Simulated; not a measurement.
# PLu, PBE +U: a self-consistent calculation at fixed positions

Program: an electronic-structure code (development build), plane waves with its own PAW datasets. The cell is a known structure type with other elements put in, at an estimated volume. It was generated, and needn't be a real material.

## Input

Lengths are in Å, energies in eV and positions fractional. Keys for the starting density, mixing and convergence are left out.

```yaml
crystal:
  lattice:
    - [0.0, 2.838354, 2.838354]
    - [2.838354, 0.0, 2.838354]
    - [2.838354, 2.838354, 0.0]
  atoms:
    - { symbol: P, position: [0.0, 0.0, 0.0] }
    - { symbol: Lu, position: [0.5, 0.5, 0.5] }
kpoints:
  mp_grid: { grid: [6, 6, 6], shift: [0.0, 0.0, 0.0] }
magnetization:
  spin_polarized: false
scf:
  occupations: { method: fermi_dirac }
  lower_state_search: "off"
hamiltonian:
  pseudopotentials: { kind: paw }
  xc: pbe
  hubbard:
    projectors: all-electron-ortho-atomic
    sites: [{ species: P, l: p, u_eff: 7.84 }]
basis:
  ecutwfc: 420
```

## Result

- Free energy: -15486.2322 eV per cell, -7743.1161 eV per atom (its zero depends on the PAW datasets)
- Energy extrapolated to zero smearing: -15486.2312 eV per cell
- Valence electrons: 30
- k-points at the start of the run: 16
- Spin: not polarised

Electrons near each atom are the smooth valence density's integral over a sphere (radii in Å: P 1.39, Lu 1.40). The spheres may overlap, only waves up to 11 Å⁻¹ are summed, and the values aren't ionic charges.

| Atom | Electrons |
|---|---|
| P 1 | 4.79 |
| Lu 2 | 22.64 |

Eigenvalues of the Hubbard occupation matrices (for one spin):

- P 1 3p: 0.73 0.73 0.73

Long-wave Fourier components of the smooth valence density, as its integral over the cell times exp(-iG·r), in electrons:

| h k l | d, Å | Re | Im |
|---|---|---|---|
| 0 0 1 | 3.277 | -15.6 | 0.00 |
| 0 1 0 | 3.277 | -15.6 | 0.00 |
| 1 0 0 | 3.277 | -15.6 | 0.00 |
| 1 1 1 | 3.277 | -15.6 | 0.00 |
| 0 1 1 | 2.838 | 18.3 | 0.00 |
| 1 0 1 | 2.838 | 18.3 | 0.00 |
| 1 1 0 | 2.838 | 18.3 | 0.00 |
| 1 2 1 | 2.007 | 12.9 | 0.00 |
| 2 1 1 | 2.007 | 12.9 | 0.00 |
| 0 1 -1 | 2.007 | 12.9 | 0.00 |
| 1 0 -1 | 2.007 | 12.9 | 0.00 |
| 1 1 2 | 2.007 | 12.9 | 0.00 |
| 1 -1 0 | 2.007 | 12.9 | 0.00 |
| 0 1 2 | 1.712 | -10.6 | 0.00 |

This state isn't known to be the ground state.
